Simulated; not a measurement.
# La4Sb4Au4, a composed functional: a self-consistent calculation at fixed positions

Program: an electronic-structure code (development build), plane waves with its own PAW datasets. The cell is a slab in vacuum. It was generated, and needn't be a real material.

## Input

Lengths are in Å, energies in eV and positions fractional. Keys for the starting density, mixing and convergence are left out.

```yaml
crystal:
  lattice:
    - [4.693033, 0.0, 0.0]
    - [-0.102179, 17.055712, 0.0]
    - [0.0, 0.0, 19.80310591]
  atoms:
    - { symbol: La, position: [0.084901, 0.996306, 0.43937396] }
    - { symbol: La, position: [0.058856, 0.501369, 0.43844467] }
    - { symbol: Sb, position: [0.608229, 0.109205, 0.50514113] }
    - { symbol: Sb, position: [0.073495, 0.612714, 0.5707744] }
    - { symbol: Sb, position: [0.599851, 0.38452, 0.49872541] }
    - { symbol: Sb, position: [0.073374, 0.882798, 0.56803118] }
    - { symbol: Au, position: [0.57826, 0.662107, 0.50934926] }
    - { symbol: Au, position: [0.046474, 0.159112, 0.57060144] }
    - { symbol: Au, position: [0.598747, 0.83709, 0.50403393] }
    - { symbol: Au, position: [0.110389, 0.340653, 0.56747138] }
    - { symbol: La, position: [0.079183, 0.253019, 0.44033114] }
    - { symbol: La, position: [0.099193, 0.756084, 0.4292256] }
kpoints:
  mp_grid: { grid: [4, 1, 1], shift: [0.5, 0.5, 0.0] }
magnetization:
  spin_polarized: false
scf:
  occupations: { method: fermi_dirac }
  lower_state_search: "off"
hamiltonian:
  pseudopotentials: { kind: paw }
  xc:
    exchange: { pbe: { weight: 1.0, kappa: 0.47, mu: 0.2029 } }
    correlation: lyp
efield:
  axis: 3
  dipole_correction: true
basis:
  ecutwfc: 420
```

## Result

- Free energy: -103062.4764 eV per cell, -8588.5397 eV per atom (its zero depends on the PAW datasets)
- Energy extrapolated to zero smearing: -103062.2475 eV per cell
- Valence electrons: 180
- k-points at the start of the run: 2
- Spin: not polarised

Electrons near each atom are the smooth valence density's integral over a sphere (radii in Å: La 1.40, Sb 1.40, Au 1.40). The spheres may overlap, only waves up to 11 Å⁻¹ are summed, and the values aren't ionic charges.

| Atom | Electrons |
|---|---|
| La 1 | 8.14 |
| La 2 | 8.14 |
| Sb 3 | 13.16 |
| Sb 4 | 13.03 |
| Sb 5 | 13.15 |
| Sb 6 | 13.06 |
| Au 7 | 17.80 |
| Au 8 | 17.77 |
| Au 9 | 17.84 |
| Au 10 | 17.75 |
| La 11 | 8.15 |
| La 12 | 8.14 |

Long-wave Fourier components of the smooth valence density, as its integral over the cell times exp(-iG·r), in electrons:

| h k l | d, Å | Re | Im |
|---|---|---|---|
| 0 0 1 | 19.803 | -167 | 14.0 |
| 0 1 0 | 17.056 | 0.25 | 1.12 |
| 0 1 1 | 12.923 | 4.37 | -1.86 |
| 0 1 -1 | 12.923 | -4.91 | -1.83 |
| 0 0 2 | 9.902 | 134 | -25.5 |
| 0 1 2 | 8.563 | -7.47 | 3.96 |
| 0 1 -2 | 8.563 | 8.10 | 3.93 |
| 0 2 0 | 8.528 | -23.1 | 1.56 |
| 0 2 1 | 7.832 | 23.7 | -6.61 |
| 0 2 -1 | 7.832 | 19.6 | 3.33 |
| 0 0 3 | 6.601 | -89.4 | 32.0 |
| 0 2 2 | 6.462 | -21.2 | 10.8 |
| 0 2 -2 | 6.462 | -14.0 | -7.06 |
| 0 1 3 | 6.156 | 8.17 | -7.04 |

This state isn't known to be the ground state.
